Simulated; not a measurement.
# O2Na5SNi, PBE +U: a self-consistent calculation at fixed positions

Program: an electronic-structure code (development build), plane waves with its own PAW datasets. The cell is strained, with displaced atoms. It was generated, and needn't be a real material.

## Input

Lengths are in Å, energies in eV and positions fractional. Keys for the starting density, mixing and convergence are left out.

```yaml
crystal:
  lattice:
    - [4.592121, 0.049041, -0.043469]
    - [0.049041, 4.674444, 0.005801]
    - [-0.077239, 0.010308, 8.126214]
  atoms:
    - { symbol: O, position: [0.996399, 0.017401, 0.203183] }
    - { symbol: O, position: [0.989475, 0.976872, 0.764108] }
    - { symbol: Na, position: [0.011078, 0.479843, 0.260575] }
    - { symbol: Na, position: [0.504044, 0.043794, 0.251165] }
    - { symbol: Na, position: [0.975103, 0.511102, 0.756181] }
    - { symbol: Na, position: [0.476184, 0.002504, 0.757345] }
    - { symbol: S, position: [0.505183, 0.494641, 0.490097] }
    - { symbol: Na, position: [0.011362, 0.008756, 0.520057] }
    - { symbol: Ni, position: [0.979524, 0.022338, 0.991895] }
kpoints:
  mp_grid: { grid: [4, 4, 3], shift: [0.0, 0.5, 0.5] }
magnetization:
  spin_polarized: true
scf:
  occupations: { method: fermi_dirac }
hamiltonian:
  pseudopotentials: { kind: paw }
  xc: pbe
  hubbard:
    projectors: all-electron-ortho-atomic
    sites: [{ species: Ni, l: d, u_eff: 3.81 }]
    double_counting: amf
basis:
  ecutwfc: 420
```

## Result

- Free energy: -15313.9407 eV per cell, -1701.5490 eV per atom (its zero depends on the PAW datasets)
- Energy extrapolated to zero smearing: -15313.9406 eV per cell
- Valence electrons: 81
- k-points at the start of the run: 24
- Spin: collinear
- Total spin moment of the cell: about 1.0 μB

Electrons near each atom are the smooth valence density's integral over a sphere (radii in Å: O 0.95, Na 1.40, S 1.32, Ni 1.38). The spheres may overlap, only waves up to 11 Å⁻¹ are summed, and the values aren't ionic charges. The spin moments are the program's own, from other spheres that don't overlap.

| Atom | Electrons | Spin moment, μB |
|---|---|---|
| O 1 | 5.69 | 0.05 |
| O 2 | 5.68 | 0.04 |
| Na 3 | 8.36 | 0.00 |
| Na 4 | 8.37 | 0.00 |
| Na 5 | 8.38 | 0.00 |
| Na 6 | 8.38 | 0.00 |
| S 7 | 5.23 | 0.00 |
| Na 8 | 8.51 | 0.00 |
| Ni 9 | 18.16 | 0.77 |

Eigenvalues of the Hubbard occupation matrices (spin up; spin down):

- Ni 9 3d: 0.73 0.99 0.99 0.99 1.00; 0.12 0.74 0.99 0.99 0.99

Long-wave Fourier components of the smooth valence density, as its integral over the cell times exp(-iG·r), in electrons:

| h k l | d, Å | Re | Im |
|---|---|---|---|
| 0 0 1 | 8.125 | 5.51 | 1.82 |
| 0 1 0 | 4.674 | 29.6 | -5.25 |
| 1 0 0 | 4.591 | 29.7 | 1.84 |
| 0 0 2 | 4.062 | -12.8 | 0.51 |
| 0 1 1 | 4.056 | 9.77 | 0.79 |
| 0 1 -1 | 4.046 | 18.8 | -3.99 |
| 1 0 -1 | 4.030 | 13.9 | 0.22 |
| 1 0 1 | 3.965 | 12.5 | 4.61 |
| 1 1 0 | 3.310 | 6.30 | -0.30 |
| 1 -1 0 | 3.241 | 6.04 | 0.63 |
| 1 1 -1 | 3.078 | 3.93 | -0.67 |
| 1 0 -2 | 3.071 | 9.02 | 2.93 |
| 0 1 2 | 3.070 | 8.77 | -3.40 |
| 0 1 -2 | 3.062 | 9.09 | 2.76 |

This state isn't known to be the ground state.
